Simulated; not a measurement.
# Ag3Ca3As3, PBE: a self-consistent calculation at fixed positions

Program: an electronic-structure code (development build), plane waves with its own PAW datasets. The cell is a slab in vacuum. It was generated, and needn't be a real material.

## Input

Lengths are in Å, energies in eV and positions fractional. Keys for the starting density, mixing and convergence are left out.

```yaml
crystal:
  lattice:
    - [4.189733, 0.0, 0.0]
    - [-0.012186, -7.153268, 0.0]
    - [0.0, 0.0, 17.816527]
  atoms:
    - { symbol: Ag, position: [0.999192, 0.839927, 0.148406] }
    - { symbol: Ag, position: [0.003812, 0.323939, 0.300354] }
    - { symbol: Ag, position: [0.046968, 0.212796, 0.053508] }
    - { symbol: Ca, position: [0.483153, 0.659203, 0.237233] }
    - { symbol: Ca, position: [0.549526, 0.171291, 0.184411] }
    - { symbol: Ca, position: [0.503222, 0.520748, 0.02863] }
    - { symbol: As, position: [0.0708, 0.469417, 0.1531] }
    - { symbol: As, position: [0.058963, 0.952105, 0.282679] }
    - { symbol: As, position: [0.475384, 0.882852, 0.044908] }
kpoints:
  mp_grid: { grid: [4, 3, 1], shift: [0.5, 0.0, 0.0] }
magnetization:
  spin_polarized: false
scf:
  occupations: { method: fermi_dirac }
  lower_state_search: "off"
hamiltonian:
  pseudopotentials: { kind: paw }
  xc: pbe
basis:
  ecutwfc: 420
```

## Result

- Free energy: -42792.7724 eV per cell, -4754.7525 eV per atom (its zero depends on the PAW datasets)
- Energy extrapolated to zero smearing: -42792.7136 eV per cell
- Valence electrons: 132
- k-points at the start of the run: 6
- Spin: not polarised

Electrons near each atom are the smooth valence density's integral over a sphere (radii in Å: Ag 1.40, Ca 1.40, As 1.40). The spheres may overlap, only waves up to 11 Å⁻¹ are summed, and the values aren't ionic charges.

| Atom | Electrons |
|---|---|
| Ag 1 | 18.19 |
| Ag 2 | 17.96 |
| Ag 3 | 18.02 |
| Ca 4 | 8.54 |
| Ca 5 | 8.48 |
| Ca 6 | 8.51 |
| As 7 | 14.22 |
| As 8 | 14.00 |
| As 9 | 13.93 |

Long-wave Fourier components of the smooth valence density, as its integral over the cell times exp(-iG·r), in electrons:

| h k l | d, Å | Re | Im |
|---|---|---|---|
| 0 0 1 | 17.817 | 57.0 | -90.3 |
| 0 0 2 | 8.908 | -18.3 | -44.6 |
| 0 1 0 | 7.153 | 6.74 | -6.21 |
| 0 1 1 | 6.638 | 0.58 | -0.83 |
| 0 1 -1 | 6.638 | 7.79 | 6.50 |
| 0 0 3 | 5.939 | 7.71 | -6.32 |
| 0 1 2 | 5.578 | 11.2 | -3.25 |
| 0 1 -2 | 5.578 | -7.26 | 1.56 |
| 0 1 3 | 4.569 | 3.63 | -19.4 |
| 0 1 -3 | 4.569 | 5.70 | -13.7 |
| 0 0 4 | 4.454 | 11.4 | -28.8 |
| 1 0 0 | 4.190 | 34.4 | -14.6 |
| 1 0 1 | 4.079 | -9.07 | -40.2 |
| 1 0 -1 | 4.079 | 9.81 | 26.5 |

This state isn't known to be the ground state.
